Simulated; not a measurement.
# W2Mo2B2, PBE: a self-consistent calculation at fixed positions

Program: an electronic-structure code (development build), plane waves with its own PAW datasets. The cell is a known structure type with other elements put in, then strained and with its atoms displaced. It was generated, and needn't be a real material.

## Input

Lengths are in Å, energies in eV and positions fractional. Keys for the starting density, mixing and convergence are left out.

```yaml
crystal:
  lattice:
    - [3.27545, -0.010418, -3.0e-06]
    - [1.66035, -7.113241, -0.026814]
    - [3.0e-06, -0.011962, -3.161076]
  atoms:
    - { symbol: W, position: [0.903298, 0.180442, 0.77812] }
    - { symbol: W, position: [0.110721, 0.806439, 0.250007] }
    - { symbol: Mo, position: [0.288395, 0.408046, 0.271122] }
    - { symbol: Mo, position: [0.697712, 0.595878, 0.735561] }
    - { symbol: B, position: [0.470704, 0.074938, 0.231781] }
    - { symbol: B, position: [0.530811, 0.922372, 0.754163] }
kpoints:
  mp_grid: { grid: [6, 3, 6], shift: [0.0, 0.5, 0.5] }
magnetization:
  spin_polarized: false
scf:
  occupations: { method: fermi_dirac }
  lower_state_search: "off"
hamiltonian:
  pseudopotentials: { kind: paw }
  xc: pbe
basis:
  ecutwfc: 420
```

## Result

- Free energy: -30994.2642 eV per cell, -5165.7107 eV per atom (its zero depends on the PAW datasets)
- Energy extrapolated to zero smearing: -30994.2177 eV per cell
- Valence electrons: 62
- k-points at the start of the run: 54
- Spin: not polarised

Electrons near each atom are the smooth valence density's integral over a sphere (radii in Å: W 1.40, Mo 1.40, B 1.15). The spheres may overlap, only waves up to 11 Å⁻¹ are summed, and the values aren't ionic charges.

| Atom | Electrons |
|---|---|
| W 1 | 12.63 |
| W 2 | 12.67 |
| Mo 3 | 13.07 |
| Mo 4 | 13.15 |
| B 5 | 3.17 |
| B 6 | 3.16 |

Long-wave Fourier components of the smooth valence density, as its integral over the cell times exp(-iG·r), in electrons:

| h k l | d, Å | Re | Im |
|---|---|---|---|
| 0 1 0 | 7.108 | -6.62 | 0.69 |
| 0 2 0 | 3.554 | -3.36 | -1.16 |
| 1 1 0 | 3.196 | 5.77 | -0.21 |
| 1 0 0 | 3.187 | 4.84 | -0.74 |
| 0 0 1 | 3.161 | -0.23 | -0.07 |
| 0 1 1 | 2.896 | 5.50 | -0.48 |
| 0 1 -1 | 2.880 | -1.27 | -1.59 |
| 1 2 0 | 2.702 | 7.43 | 0.12 |
| 1 -1 0 | 2.686 | 5.40 | 0.90 |
| 0 2 1 | 2.371 | 15.5 | -0.59 |
| 0 3 0 | 2.369 | -7.15 | -1.29 |
| 0 2 -1 | 2.353 | -17.3 | -1.39 |
| 1 1 1 | 2.249 | 16.2 | -0.39 |
| 1 0 -1 | 2.246 | 17.0 | 0.96 |

This state isn't known to be the ground state.
